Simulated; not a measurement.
# Cl4, a composed functional: a self-consistent calculation at fixed positions

Program: an electronic-structure code (development build), plane waves with its own PAW datasets. The system is an isolated atom, molecule or cluster in a periodic box.

## Input

Lengths are in Å, energies in eV and positions fractional. Keys for the starting density, mixing and convergence are left out.

```yaml
crystal:
  lattice:
    - [11.068007, 0.0, 0.0]
    - [0.0, 11.068007, 0.0]
    - [0.0, 0.0, 11.068007]
  atoms:
    - { symbol: Cl, position: [0.5, 0.5, 0.5], spin: 2.0 }
    - { symbol: Cl, position: [0.683441665, 0.5, 0.5], spin: 0.0 }
    - { symbol: Cl, position: [0.408279167, 0.658865142, 0.5], spin: 0.0 }
    - { symbol: Cl, position: [0.408279167, 0.341134858, 0.5], spin: 0.0 }
kpoints:
  mp_grid: { grid: [1, 1, 1], shift: [0.0, 0.0, 0.0] }
magnetization:
  spin_polarized: true
scf:
  occupations: { method: gaussian, width: 0.0106 }
hamiltonian:
  pseudopotentials: { kind: paw }
  xc: { exchange: r2scan, correlation: pbesol }
basis:
  ecutwfc: 500
```

## Result

- Free energy: -4343.6268 eV per cell, -1085.9067 eV per atom (its zero depends on the PAW datasets)
- Energy extrapolated to zero smearing: -4343.6268 eV per cell
- Valence electrons: 28
- k-points at the start of the run: 1
- Spin: collinear, with every site's spin moment under 0.01 μB

Electrons near each atom are the smooth valence density's integral over a sphere (radii in Å: Cl 1.28). The spheres may overlap, only waves up to 11 Å⁻¹ are summed, and the values aren't ionic charges.

| Atom | Electrons |
|---|---|
| Cl 1 | 6.56 |
| Cl 2 | 6.28 |
| Cl 3 | 6.28 |
| Cl 4 | 6.28 |

Long-wave Fourier components of the smooth valence density, as its integral over the cell times exp(-iG·r), in electrons:

| h k l | d, Å | Re | Im |
|---|---|---|---|
| 0 0 1 | 11.068 | -26.5 | 0.00 |
| 0 1 0 | 11.068 | -20.4 | 0.00 |
| 1 0 0 | 11.068 | -20.4 | -1.16 |
| 0 1 1 | 7.826 | 19.3 | 0.00 |
| 0 1 -1 | 7.826 | 19.3 | 0.00 |
| 1 0 1 | 7.826 | 19.3 | 1.10 |
| 1 0 -1 | 7.826 | 19.3 | 1.10 |
| 1 1 0 | 7.826 | 14.4 | -2.03 |
| 1 -1 0 | 7.826 | 14.4 | -2.03 |
| 1 1 1 | 6.390 | -13.7 | 1.92 |
| 1 1 -1 | 6.390 | -13.7 | 1.92 |
| 1 -1 1 | 6.390 | -13.7 | 1.92 |
| 1 -1 -1 | 6.390 | -13.7 | 1.92 |
| 0 0 2 | 5.534 | 22.4 | 0.00 |

This state isn't known to be the ground state.
